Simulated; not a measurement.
# Mn2Sn2O6, PBE +U: a self-consistent calculation at fixed positions

Program: an electronic-structure code (development build), plane waves with its own PAW datasets. The cell matches entry 1004021 of the Crystallography Open Database, at 1.050 times its volume per atom.

## Input

Lengths are in Å, energies in eV and positions fractional. Keys for the starting density, mixing and convergence are left out.

```yaml
crystal:
  lattice:
    - [5.83369167, 0.0, 0.0]
    - [3.29164528, 4.81633243, 0.0]
    - [3.29164528, 1.73732216, 4.49207471]
  symmetry: { detect: false, time_reversal: true }
  atoms:
    - { symbol: Mn, position: [0.3617, 0.3617, 0.3617], spin: 4.5 }
    - { symbol: Mn, position: [0.6383, 0.6383, 0.6383], spin: 4.5 }
    - { symbol: Sn, position: [0.1512, 0.1512, 0.1512] }
    - { symbol: Sn, position: [0.8488, 0.8488, 0.8488] }
    - { symbol: O, position: [0.557, 0.96, 0.227] }
    - { symbol: O, position: [0.227, 0.557, 0.96] }
    - { symbol: O, position: [0.96, 0.227, 0.557] }
    - { symbol: O, position: [0.443, 0.04, 0.773] }
    - { symbol: O, position: [0.773, 0.443, 0.04] }
    - { symbol: O, position: [0.04, 0.773, 0.443] }
kpoints:
  mp_grid: { grid: [4, 4, 4], shift: [0.5, 0.5, 0.5] }
magnetization:
  spin_polarized: true
scf:
  occupations: { method: cold, width: 0.0122 }
  lower_state_search: standard
hamiltonian:
  pseudopotentials: { kind: paw }
  xc: pbe
  hubbard:
    projectors: all-electron-ortho-atomic
    sites: [{ species: Mn, l: d, u_eff: 4.4 }]
basis:
  ecutwfc: 420
```

## Result

- Free energy: -23249.4091 eV per cell, -2324.9409 eV per atom (its zero depends on the PAW datasets)
- Energy extrapolated to zero smearing: -23249.4091 eV per cell
- Valence electrons: 94
- k-points at the start of the run: 32
- Spin: collinear
- Total spin moment of the cell: about 0.0 μB

Electrons near each atom are the smooth valence density's integral over a sphere (radii in Å: Mn 1.40, Sn 1.40, O 0.95). The spheres may overlap, only waves up to 11 Å⁻¹ are summed, and the values aren't ionic charges. The spin moments are the program's own, from other spheres that don't overlap.

| Atom | Electrons | Spin moment, μB |
|---|---|---|
| Mn 1 | 13.95 | 4.24 |
| Mn 2 | 13.95 | -4.24 |
| Sn 3 | 12.56 | 0.00 |
| Sn 4 | 12.56 | 0.00 |
| O 5 | 5.69 | 0.00 |
| O 6 | 5.69 | 0.00 |
| O 7 | 5.69 | 0.00 |
| O 8 | 5.69 | 0.00 |
| O 9 | 5.69 | 0.00 |
| O 10 | 5.69 | 0.00 |

Long-wave Fourier components of the smooth valence density, as its integral over the cell times exp(-iG·r), in electrons:

| h k l | d, Å | Re | Im |
|---|---|---|---|
| 1 1 1 | 4.914 | -0.29 | 0.00 |
| 0 1 0 | 4.492 | -1.86 | 0.00 |
| 1 0 0 | 4.492 | -1.86 | 0.00 |
| 0 0 1 | 4.492 | -1.86 | 0.00 |
| 0 1 1 | 3.973 | -14.3 | 0.00 |
| 1 0 1 | 3.973 | -14.3 | 0.00 |
| 1 1 0 | 3.973 | -14.3 | 0.00 |
| 1 2 1 | 2.904 | -28.1 | 0.00 |
| 2 1 1 | 2.904 | -28.1 | 0.00 |
| 1 1 2 | 2.904 | -28.1 | 0.00 |
| 1 -1 0 | 2.723 | 22.4 | 0.00 |
| 0 1 -1 | 2.723 | 22.4 | 0.00 |
| 1 0 -1 | 2.723 | 22.4 | 0.00 |
| 1 2 2 | 2.500 | 5.99 | 0.00 |

This state isn't known to be the ground state.
